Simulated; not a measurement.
# Ba3Os2O10, r2SCAN: a self-consistent calculation at fixed positions

Program: an electronic-structure code (development build), plane waves with its own PAW datasets. The cell is a known structure type with other elements put in, then strained and with its atoms displaced. It was generated, and needn't be a real material.

## Input

Lengths are in Å, energies in eV and positions fractional. Keys for the starting density, mixing and convergence are left out.

```yaml
crystal:
  lattice:
    - [3.91163, 3.821952, 0.088121]
    - [4.073882, -3.983145, -0.034945]
    - [3.013783, -0.158645, -6.220779]
  atoms:
    - { symbol: Ba, position: [0.50151, 0.490756, 0.999853] }
    - { symbol: Ba, position: [0.258983, 0.76545, 0.493523] }
    - { symbol: Ba, position: [0.757244, 0.255546, 0.497088] }
    - { symbol: Os, position: [0.132126, 0.131766, 0.816354] }
    - { symbol: Os, position: [0.864689, 0.858661, 0.179849] }
    - { symbol: O, position: [0.870497, 0.862873, 0.902606] }
    - { symbol: O, position: [0.137726, 0.138343, 0.105535] }
    - { symbol: O, position: [0.378774, 0.903274, 0.782789] }
    - { symbol: O, position: [0.097101, 0.618169, 0.209405] }
    - { symbol: O, position: [0.624295, 0.109064, 0.218621] }
    - { symbol: O, position: [0.896881, 0.381474, 0.787395] }
    - { symbol: O, position: [0.398249, 0.394952, 0.721184] }
    - { symbol: O, position: [0.593538, 0.599831, 0.282676] }
    - { symbol: O, position: [0.172862, 0.179724, 0.524109] }
    - { symbol: O, position: [0.808427, 0.818605, 0.481948] }
kpoints:
  mp_grid: { grid: [4, 4, 3], shift: [0.0, 0.0, 0.5] }
magnetization:
  spin_polarized: false
scf:
  occupations: { method: fermi_dirac }
  lower_state_search: "off"
hamiltonian:
  pseudopotentials: { kind: paw }
  xc: r2scan
basis:
  ecutwfc: 500
```

## Result

- Free energy: -46374.2918 eV per cell, -3091.6195 eV per atom (its zero depends on the PAW datasets)
- Energy extrapolated to zero smearing: -46374.2444 eV per cell
- Valence electrons: 122
- k-points at the start of the run: 26
- Spin: not polarised

Electrons near each atom are the smooth valence density's integral over a sphere (radii in Å: Ba 1.40, Os 1.40, O 0.95). The spheres may overlap, only waves up to 11 Å⁻¹ are summed, and the values aren't ionic charges.

| Atom | Electrons |
|---|---|
| Ba 1 | 7.59 |
| Ba 2 | 7.56 |
| Ba 3 | 7.60 |
| Os 4 | 15.95 |
| Os 5 | 15.87 |
| O 6 | 5.79 |
| O 7 | 5.68 |
| O 8 | 5.70 |
| O 9 | 5.71 |
| O 10 | 5.69 |
| O 11 | 5.69 |
| O 12 | 5.79 |
| O 13 | 5.79 |
| O 14 | 5.76 |
| O 15 | 5.69 |

Long-wave Fourier components of the smooth valence density, as its integral over the cell times exp(-iG·r), in electrons:

| h k l | d, Å | Re | Im |
|---|---|---|---|
| 0 0 1 | 6.238 | 4.27 | -0.28 |
| 0 1 0 | 5.356 | 13.9 | -0.46 |
| 1 0 0 | 5.233 | 13.9 | 0.36 |
| 0 1 1 | 4.989 | 23.1 | 0.85 |
| 1 0 1 | 4.744 | 24.2 | 0.25 |
| 1 1 1 | 3.937 | 22.6 | 2.29 |
| 1 -1 0 | 3.899 | 27.0 | -0.99 |
| 1 1 0 | 3.604 | 3.25 | -1.18 |
| 1 0 -1 | 3.535 | -12.7 | -0.43 |
| 0 1 -1 | 3.515 | -14.1 | -0.57 |
| 1 -1 -1 | 3.354 | 12.5 | -1.51 |
| 1 -1 1 | 3.260 | 12.3 | -0.75 |
| 0 1 2 | 3.213 | 0.28 | 0.73 |
| 0 0 2 | 3.119 | -14.0 | -0.22 |

This state isn't known to be the ground state.
